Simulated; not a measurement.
# Na4Tl4, PBE: a self-consistent calculation at fixed positions

Program: an electronic-structure code (development build), plane waves with its own PAW datasets. The cell is strained, with displaced atoms. It was generated, and needn't be a real material.

## Input

Lengths are in Å, energies in eV and positions fractional. Keys for the starting density, mixing and convergence are left out.

```yaml
crystal:
  lattice:
    - [-3.664634, 7.454971, 3.559084]
    - [3.774234, -0.02032, 3.709323]
    - [3.756547, 3.774758, -0.002632]
  atoms:
    - { symbol: Na, position: [0.065512, 0.199329, 0.097575] }
    - { symbol: Na, position: [0.576861, 0.678536, 0.144248] }
    - { symbol: Na, position: [0.44253, 0.315297, 0.891665] }
    - { symbol: Na, position: [0.939608, 0.859552, 0.880365] }
    - { symbol: Tl, position: [0.196761, 0.573177, 0.37133] }
    - { symbol: Tl, position: [0.673417, 0.052093, 0.390184] }
    - { symbol: Tl, position: [0.314589, 0.90054, 0.603821] }
    - { symbol: Tl, position: [0.847092, 0.501552, 0.52648] }
kpoints:
  mp_grid: { grid: [2, 4, 4], shift: [0.0, 0.0, 0.0] }
magnetization:
  spin_polarized: false
scf:
  occupations: { method: fermi_dirac }
  lower_state_search: "off"
hamiltonian:
  pseudopotentials: { kind: paw }
  xc: pbe
basis:
  ecutwfc: 420
```

## Result

- Free energy: -51722.5909 eV per cell, -6465.3239 eV per atom (its zero depends on the PAW datasets)
- Energy extrapolated to zero smearing: -51722.5370 eV per cell
- Valence electrons: 88
- k-points at the start of the run: 20
- Spin: not polarised

Electrons near each atom are the smooth valence density's integral over a sphere (radii in Å: Na 1.40, Tl 1.40). The spheres may overlap, only waves up to 11 Å⁻¹ are summed, and the values aren't ionic charges.

| Atom | Electrons |
|---|---|
| Na 1 | 8.29 |
| Na 2 | 8.30 |
| Na 3 | 8.29 |
| Na 4 | 8.33 |
| Tl 5 | 11.34 |
| Tl 6 | 11.31 |
| Tl 7 | 11.34 |
| Tl 8 | 11.33 |

Long-wave Fourier components of the smooth valence density, as its integral over the cell times exp(-iG·r), in electrons:

| h k l | d, Å | Re | Im |
|---|---|---|---|
| 1 0 0 | 8.450 | 0.72 | -1.17 |
| 1 0 1 | 4.549 | 3.75 | -0.60 |
| 0 1 1 | 4.531 | 2.60 | -1.73 |
| 0 1 0 | 4.490 | -0.46 | 5.39 |
| 1 -1 0 | 4.342 | -4.08 | 1.56 |
| 0 0 1 | 4.313 | -8.35 | -5.90 |
| 1 1 1 | 4.309 | 4.95 | 4.35 |
| 2 0 0 | 4.225 | -1.81 | 0.54 |
| 2 0 1 | 3.755 | 3.05 | 0.41 |
| 1 -1 -1 | 3.737 | 11.4 | -0.98 |
| 1 1 0 | 3.672 | -1.63 | 1.28 |
| 2 -1 0 | 3.440 | 2.99 | 3.90 |
| 2 1 1 | 3.391 | 3.01 | 1.71 |
| 1 0 -1 | 3.387 | -2.97 | -1.96 |

This state isn't known to be the ground state.
